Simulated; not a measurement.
# In2Li2O6, a composed functional: a self-consistent calculation at fixed positions

Program: an electronic-structure code (development build), plane waves with its own PAW datasets. The cell is a known structure type with other elements put in, then strained and with its atoms displaced. It was generated, and needn't be a real material.

## Input

Lengths are in Å, energies in eV and positions fractional. Keys for the starting density, mixing and convergence are left out.

```yaml
crystal:
  lattice:
    - [2.520373, 4.266159, 0.029137]
    - [-2.498196, 4.253355, 0.019719]
    - [0.001886, -2.81205, 4.808359]
  atoms:
    - { symbol: In, position: [0.298459, 0.337486, 0.007354] }
    - { symbol: In, position: [0.671384, 0.663333, 0.99382] }
    - { symbol: Li, position: [0.142191, 0.144346, 0.4366] }
    - { symbol: Li, position: [0.861367, 0.865199, 0.581463] }
    - { symbol: O, position: [0.30064, 0.528053, 0.778734] }
    - { symbol: O, position: [0.926209, 0.278153, 0.772181] }
    - { symbol: O, position: [0.538857, 0.918538, 0.7487] }
    - { symbol: O, position: [0.740065, 0.434897, 0.251487] }
    - { symbol: O, position: [0.075565, 0.698351, 0.225706] }
    - { symbol: O, position: [0.446631, 0.06721, 0.2126] }
kpoints:
  mp_grid: { grid: [4, 4, 4], shift: [0.5, 0.5, 0.5] }
magnetization:
  spin_polarized: false
scf:
  occupations: { method: fermi_dirac }
  lower_state_search: "off"
hamiltonian:
  pseudopotentials: { kind: paw }
  xc: { exchange: r2scan, correlation: pbesol }
basis:
  ecutwfc: 500
```

## Result

- Free energy: -15061.3259 eV per cell, -1506.1326 eV per atom (its zero depends on the PAW datasets)
- Energy extrapolated to zero smearing: -15061.1750 eV per cell
- Valence electrons: 68
- k-points at the start of the run: 32
- Spin: not polarised

Electrons near each atom are the smooth valence density's integral over a sphere (radii in Å: In 1.40, Li 1.40, O 0.95). The spheres may overlap, only waves up to 11 Å⁻¹ are summed, and the values aren't ionic charges.

| Atom | Electrons |
|---|---|
| In 1 | 13.43 |
| In 2 | 12.97 |
| Li 3 | 3.22 |
| Li 4 | 3.15 |
| O 5 | 5.74 |
| O 6 | 5.83 |
| O 7 | 5.66 |
| O 8 | 5.59 |
| O 9 | 5.84 |
| O 10 | 5.82 |

Long-wave Fourier components of the smooth valence density, as its integral over the cell times exp(-iG·r), in electrons:

| h k l | d, Å | Re | Im |
|---|---|---|---|
| 0 0 1 | 4.824 | 19.6 | 0.24 |
| 1 0 0 | 4.162 | -7.03 | -0.98 |
| 0 1 0 | 4.138 | -10.1 | -1.00 |
| 1 1 -1 | 4.074 | -11.9 | -0.78 |
| 1 0 -1 | 3.703 | -9.33 | -0.51 |
| 0 1 -1 | 3.701 | -11.8 | -0.64 |
| 1 1 0 | 3.689 | -13.8 | -1.70 |
| 1 0 1 | 2.790 | -7.28 | -2.63 |
| 0 1 1 | 2.776 | -9.13 | 0.39 |
| 1 1 -2 | 2.742 | -11.1 | -3.05 |
| 1 -1 0 | 2.509 | 4.17 | 1.88 |
| 2 1 -1 | 2.477 | 5.71 | 2.21 |
| 1 2 -1 | 2.466 | 3.66 | -0.28 |
| 0 0 2 | 2.412 | -7.33 | -0.79 |

This state isn't known to be the ground state.
